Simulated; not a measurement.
# Fe4N6, r2SCAN +U: a self-consistent calculation at fixed positions

Program: an electronic-structure code (development build), plane waves with its own PAW datasets. The cell is a known structure type with other elements put in, then strained and with its atoms displaced. It was generated, and needn't be a real material.

## Input

Lengths are in Å, energies in eV and positions fractional. Keys for the starting density, mixing and convergence are left out.

```yaml
crystal:
  lattice:
    - [-0.00566, 5.067433, 0.006223]
    - [3.50142, -0.009039, -4.183775]
    - [-1.335691, -2.537365, -4.190159]
  atoms:
    - { symbol: Fe, position: [0.135454, 0.558181, 0.293216], spin: 4.0 }
    - { symbol: Fe, position: [0.346549, 0.920514, 0.71997], spin: -4.0 }
    - { symbol: Fe, position: [0.832821, 0.456728, 0.703602], spin: 4.0 }
    - { symbol: Fe, position: [0.61968, 0.085105, 0.268257], spin: -4.0 }
    - { symbol: "N", position: [0.555715, 0.228429, 0.515879] }
    - { symbol: "N", position: [0.423469, 0.773685, 0.494562] }
    - { symbol: "N", position: [0.236741, 0.226174, 0.843743] }
    - { symbol: "N", position: [0.94544, 0.243096, 0.216606] }
    - { symbol: "N", position: [0.718713, 0.775031, 0.183716] }
    - { symbol: "N", position: [0.035585, 0.772155, 0.764725] }
kpoints:
  mp_grid: { grid: [4, 4, 5], shift: [0.0, 0.0, 0.0] }
magnetization:
  spin_polarized: true
scf:
  occupations: { method: tetrahedron }
hamiltonian:
  pseudopotentials: { kind: paw }
  xc: r2scan
  hubbard:
    projectors: all-electron-ortho-atomic
    sites: [{ species: Fe, l: d, u_eff: 4.28 }]
basis:
  ecutwfc: 500
```

## Result

- Free energy: -20237.0227 eV per cell, -2023.7023 eV per atom (its zero depends on the PAW datasets)
- Valence electrons: 94
- k-points at the start of the run: 42
- Spin: collinear
- Total spin moment of the cell: about -12.0 μB

Electrons near each atom are the smooth valence density's integral over a sphere (radii in Å: Fe 1.40, N 1.02). The spheres may overlap, only waves up to 11 Å⁻¹ are summed, and the values aren't ionic charges. The spin moments are the program's own, from other spheres that don't overlap.

| Atom | Electrons | Spin moment, μB |
|---|---|---|
| Fe 1 | 15.65 | -3.08 |
| Fe 2 | 16.48 | -3.29 |
| Fe 3 | 15.75 | -3.69 |
| Fe 4 | 16.46 | -3.28 |
| N 5 | 4.79 | 0.41 |
| N 6 | 4.84 | 0.37 |
| N 7 | 4.82 | 0.42 |
| N 8 | 4.82 | 0.38 |
| N 9 | 4.82 | 0.39 |
| N 10 | 4.83 | 0.41 |

Long-wave Fourier components of the smooth valence density, as its integral over the cell times exp(-iG·r), in electrons:

| h k l | d, Å | Re | Im |
|---|---|---|---|
| 0 1 0 | 4.609 | 1.14 | 0.78 |
| 1 0 0 | 4.186 | -1.89 | -0.46 |
| 0 1 1 | 4.186 | -2.28 | -1.49 |
| 1 0 -1 | 4.186 | -1.33 | -0.53 |
| 0 0 1 | 3.714 | -13.4 | -0.34 |
| 1 -1 -1 | 3.710 | -15.0 | -1.16 |
| 1 1 0 | 3.698 | -14.8 | -1.58 |
| 1 -1 0 | 2.720 | -35.0 | -4.33 |
| 1 1 -1 | 2.715 | -36.0 | -3.01 |
| 0 2 1 | 2.714 | -33.5 | 1.13 |
| 1 -1 -2 | 2.539 | 33.3 | 1.96 |
| 1 1 1 | 2.535 | 30.9 | 3.28 |
| 2 0 -1 | 2.534 | 31.1 | 5.71 |
| 0 1 -1 | 2.343 | 6.09 | -1.37 |

This state isn't known to be the ground state.
